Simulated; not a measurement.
# Re4, PBEsol with spin-orbit coupling: a self-consistent calculation at fixed positions

Program: an electronic-structure code (development build), plane waves with its own PAW datasets. The cell is strained, with displaced atoms. It was generated, and needn't be a real material.

## Input

Lengths are in Å, energies in eV and positions fractional. Keys for the starting density, mixing and convergence are left out.

```yaml
crystal:
  lattice:
    - [3.759619, 2.166648, -0.000681]
    - [-1.25174, 2.164107, 0.002173]
    - [2.503398, 0.003964, 4.005515]
  atoms:
    - { symbol: Re, position: [0.045157, 0.64407, 0.24349] }
    - { symbol: Re, position: [0.529072, 0.096511, 0.23796] }
    - { symbol: Re, position: [0.455883, 0.858103, 0.766217] }
    - { symbol: Re, position: [0.969098, 0.378344, 0.744291] }
kpoints:
  mp_grid: { grid: [5, 7, 5], shift: [0.5, 0.5, 0.5] }
magnetization:
  noncollinear: true
  spin_orbit: true
scf:
  occupations: { method: fermi_dirac }
hamiltonian:
  pseudopotentials: { kind: paw_fr }
  xc: pbesol
basis:
  ecutwfc: 420
```

## Result

- Free energy: -43046.2428 eV per cell, -10761.5607 eV per atom (its zero depends on the PAW datasets)
- Energy extrapolated to zero smearing: -43046.2036 eV per cell
- Valence electrons: 60
- k-points at the start of the run: 88
- Spin: spinor wavefunctions, with every site's spin moment under 0.01 μB

Electrons near each atom are the smooth valence density's integral over a sphere (radii in Å: Re 1.40). The spheres may overlap, only waves up to 11 Å⁻¹ are summed, and the values aren't ionic charges.

| Atom | Electrons |
|---|---|
| Re 1 | 15.55 |
| Re 2 | 15.49 |
| Re 3 | 15.52 |
| Re 4 | 15.47 |

Long-wave Fourier components of the smooth valence density, as its integral over the cell times exp(-iG·r), in electrons:

| h k l | d, Å | Re | Im |
|---|---|---|---|
| 0 0 1 | 4.007 | 1.97 | -0.02 |
| 1 0 0 | 3.816 | -0.04 | -1.86 |
| 1 0 1 | 3.815 | -1.95 | 0.13 |
| 0 1 0 | 2.388 | 0.69 | 1.92 |
| 0 1 -1 | 2.385 | -0.06 | 2.46 |
| 1 0 -1 | 2.275 | -0.86 | -0.45 |
| 1 0 2 | 2.275 | 0.30 | -0.11 |
| 2 0 1 | 2.170 | -8.69 | -0.06 |
| 1 -1 1 | 2.168 | -12.0 | 0.28 |
| 1 1 0 | 2.165 | -10.8 | -0.54 |
| 0 0 2 | 2.003 | -18.1 | -0.47 |
| 2 0 0 | 1.908 | 14.7 | 0.04 |
| 1 -1 0 | 1.908 | -14.1 | 0.51 |
| 2 0 2 | 1.908 | -15.3 | -0.45 |

This state isn't known to be the ground state.
